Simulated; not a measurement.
# CoW2B2, PBEsol: a self-consistent calculation at fixed positions

Program: an electronic-structure code (development build), plane waves with its own PAW datasets. The cell is strained, with displaced atoms. It was generated, and needn't be a real material.

## Input

Lengths are in Å, energies in eV and positions fractional. Keys for the starting density, mixing and convergence are left out.

```yaml
crystal:
  lattice:
    - [0.154193, 0.048425, 3.094044]
    - [3.642557, -2.314552, 1.683928]
    - [3.419632, 2.208005, -1.340549]
  atoms:
    - { symbol: Co, position: [0.946357, 0.005368, 0.983852] }
    - { symbol: W, position: [0.486421, 0.706379, 0.703851] }
    - { symbol: W, position: [0.462657, 0.295166, 0.274284] }
    - { symbol: B, position: [0.78879, 0.727972, 0.31629] }
    - { symbol: B, position: [0.208023, 0.288604, 0.715945] }
kpoints:
  mp_grid: { grid: [7, 5, 5], shift: [0.5, 0.5, 0.0] }
magnetization:
  spin_polarized: false
scf:
  occupations: { method: fermi_dirac, width: 0.0243 }
  lower_state_search: "off"
hamiltonian:
  pseudopotentials: { kind: paw }
  xc: pbesol
basis:
  ecutwfc: 420
```

## Result

- Free energy: -25913.0914 eV per cell, -5182.6183 eV per atom (its zero depends on the PAW datasets)
- Energy extrapolated to zero smearing: -25913.0885 eV per cell
- Valence electrons: 51
- k-points at the start of the run: 88
- Spin: not polarised

Electrons near each atom are the smooth valence density's integral over a sphere (radii in Å: Co 1.39, W 1.40, B 1.15). The spheres may overlap, only waves up to 11 Å⁻¹ are summed, and the values aren't ionic charges.

| Atom | Electrons |
|---|---|
| Co 1 | 18.00 |
| W 2 | 12.96 |
| W 3 | 12.88 |
| B 4 | 3.41 |
| B 5 | 3.40 |

Long-wave Fourier components of the smooth valence density, as its integral over the cell times exp(-iG·r), in electrons:

| h k l | d, Å | Re | Im |
|---|---|---|---|
| 0 1 0 | 3.889 | 8.24 | -0.42 |
| 0 0 1 | 3.775 | 8.75 | 1.27 |
| 0 1 1 | 3.517 | 1.80 | -0.61 |
| 1 1 0 | 2.931 | 12.1 | 4.33 |
| 1 0 -1 | 2.725 | 13.1 | 2.91 |
| 1 0 0 | 2.595 | -0.47 | 1.95 |
| 1 1 -1 | 2.516 | 0.12 | 1.34 |
| 0 1 -1 | 2.284 | 19.0 | -2.27 |
| 1 1 1 | 2.156 | 17.8 | 5.78 |
| 1 2 0 | 2.149 | 17.8 | 3.90 |
| 0 2 1 | 2.114 | 16.0 | 0.72 |
| 0 1 2 | 2.059 | 14.5 | 2.52 |
| 1 -1 -1 | 2.026 | 16.0 | 3.22 |
| 1 2 1 | 1.962 | 3.06 | 2.58 |

This state isn't known to be the ground state.
